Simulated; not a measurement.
# Y2Si4, a composed functional: a self-consistent calculation at fixed positions

Program: an electronic-structure code (development build), plane waves with its own PAW datasets. The cell is a slab in vacuum. It was generated, and needn't be a real material.

## Input

Lengths are in Å, energies in eV and positions fractional. Keys for the starting density, mixing and convergence are left out.

```yaml
crystal:
  lattice:
    - [4.053316, 0.0, 0.0]
    - [-0.121447, 3.734129, 0.0]
    - [0.0, 0.0, 22.40545105]
  atoms:
    - { symbol: "Y", position: [0.988986, 0.926503, 0.37937197] }
    - { symbol: "Y", position: [0.024291, 0.444719, 0.52500267] }
    - { symbol: Si, position: [0.519946, 0.932683, 0.47148246] }
    - { symbol: Si, position: [0.491206, 0.397519, 0.62062804] }
    - { symbol: Si, position: [0.510829, 0.405268, 0.42214887] }
    - { symbol: Si, position: [0.503896, 0.925922, 0.56414807] }
kpoints:
  mp_grid: { grid: [5, 5, 1], shift: [0.0, 0.0, 0.0] }
magnetization:
  spin_polarized: false
scf:
  occupations: { method: methfessel_paxton, width: 0.0993 }
  lower_state_search: "off"
hamiltonian:
  pseudopotentials: { kind: paw }
  xc: { exchange: pbe, correlation: none }
efield:
  axis: 3
  dipole_correction: true
basis:
  ecutwfc: 420
```

## Result

- Free energy: -10072.0845 eV per cell, -1678.6808 eV per atom (its zero depends on the PAW datasets)
- Energy extrapolated to zero smearing: -10072.0837 eV per cell
- Valence electrons: 38
- k-points at the start of the run: 13
- Spin: not polarised

Electrons near each atom are the smooth valence density's integral over a sphere (radii in Å: Y 1.40, Si 1.40). The spheres may overlap, only waves up to 11 Å⁻¹ are summed, and the values aren't ionic charges.

| Atom | Electrons |
|---|---|
| Y 1 | 8.96 |
| Y 2 | 9.08 |
| Si 3 | 4.25 |
| Si 4 | 3.37 |
| Si 5 | 3.88 |
| Si 6 | 4.06 |

Long-wave Fourier components of the smooth valence density, as its integral over the cell times exp(-iG·r), in electrons:

| h k l | d, Å | Re | Im |
|---|---|---|---|
| 0 0 1 | 22.405 | -32.2 | -4.01 |
| 0 0 2 | 11.203 | 18.5 | 5.09 |
| 0 0 3 | 7.468 | -4.61 | -2.42 |
| 0 0 4 | 5.601 | -3.36 | -2.55 |
| 0 0 5 | 4.481 | 3.96 | 7.26 |
| 1 0 0 | 4.051 | 5.70 | -0.25 |
| 1 0 1 | 3.986 | -4.12 | -3.93 |
| 1 0 -1 | 3.986 | -5.43 | 4.66 |
| 1 0 2 | 3.810 | 1.51 | 4.76 |
| 1 0 -2 | 3.810 | 3.61 | -6.03 |
| 0 0 6 | 3.734 | -0.01 | -9.46 |
| 0 1 0 | 3.734 | -0.05 | 0.07 |
| 0 1 1 | 3.683 | 3.43 | -4.44 |
| 0 1 -1 | 3.683 | -1.23 | 5.09 |

This state isn't known to be the ground state.
